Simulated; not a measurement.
# Li2Cu2O4, r2SCAN: a self-consistent calculation at fixed positions

Program: an electronic-structure code (development build), plane waves with its own PAW datasets. The cell is a known structure type with other elements put in, at an estimated volume. It was generated, and needn't be a real material.

## Input

Lengths are in Å, energies in eV and positions fractional. Keys for the starting density, mixing and convergence are left out.

```yaml
crystal:
  lattice:
    - [1.37481764, 2.38125269, 0.0]
    - [-2.74963529, 4.76250539, 0.0]
    - [0.0, -1.58749849, 4.65293477]
  atoms:
    - { symbol: Li, position: [0.0, 0.0, 0.0] }
    - { symbol: Li, position: [0.0, 0.5, 0.0] }
    - { symbol: Cu, position: [0.5, 0.25, 0.5] }
    - { symbol: Cu, position: [0.5, 0.75, 0.5] }
    - { symbol: O, position: [0.2375, 0.11875, 0.7125] }
    - { symbol: O, position: [0.2375, 0.61875, 0.7125] }
    - { symbol: O, position: [0.7625, 0.38125, 0.2875] }
    - { symbol: O, position: [0.7625, 0.88125, 0.2875] }
kpoints:
  mp_grid: { grid: [8, 4, 4], shift: [0.0, 0.5, 0.0] }
magnetization:
  spin_polarized: true
scf:
  occupations: { method: gaussian, width: 0.1107 }
hamiltonian:
  pseudopotentials: { kind: paw }
  xc: r2scan
basis:
  ecutwfc: 500
```

## Result

- Free energy: -15945.5382 eV per cell, -1993.1923 eV per atom (its zero depends on the PAW datasets)
- Energy extrapolated to zero smearing: -15945.5382 eV per cell
- Valence electrons: 68
- k-points at the start of the run: 64 (the crystal's symmetry wasn't imposed)
- Spin: collinear
- Total spin moment of the cell: about 4.0 μB

Electrons near each atom are the smooth valence density's integral over a sphere (radii in Å: Li 1.40, Cu 1.40, O 0.95). The spheres may overlap, only waves up to 11 Å⁻¹ are summed, and the values aren't ionic charges. The spin moments are the program's own, from other spheres that don't overlap.

| Atom | Electrons | Spin moment, μB |
|---|---|---|
| Li 1 | 3.57 | 0.01 |
| Li 2 | 3.57 | 0.01 |
| Cu 3 | 20.49 | 1.08 |
| Cu 4 | 20.49 | 1.08 |
| O 5 | 5.83 | 0.42 |
| O 6 | 5.83 | 0.42 |
| O 7 | 5.83 | 0.42 |
| O 8 | 5.83 | 0.42 |

Long-wave Fourier components of the smooth valence density, as its integral over the cell times exp(-iG·r), in electrons:

| h k l | d, Å | Re | Im |
|---|---|---|---|
| 0 0 1 | 4.653 | -33.5 | 0.00 |
| 0 2 0 | 2.347 | -20.9 | 0.00 |
| 1 0 0 | 2.347 | -20.9 | 0.00 |
| 1 2 -1 | 2.347 | -20.9 | 0.00 |
| 0 0 2 | 2.326 | 15.3 | 0.00 |
| 0 2 -1 | 2.254 | 13.8 | 0.00 |
| 1 0 -1 | 2.254 | 13.8 | 0.00 |
| 1 2 0 | 2.254 | 13.8 | 0.00 |
| 0 2 1 | 1.967 | 36.7 | 0.00 |
| 1 0 1 | 1.967 | 36.7 | 0.00 |
| 1 2 -2 | 1.967 | 36.7 | 0.00 |
| 1 2 1 | 1.812 | -14.0 | 0.00 |
| 0 2 -2 | 1.812 | -14.0 | 0.00 |
| 1 0 -2 | 1.812 | -14.0 | 0.00 |

This state isn't known to be the ground state.
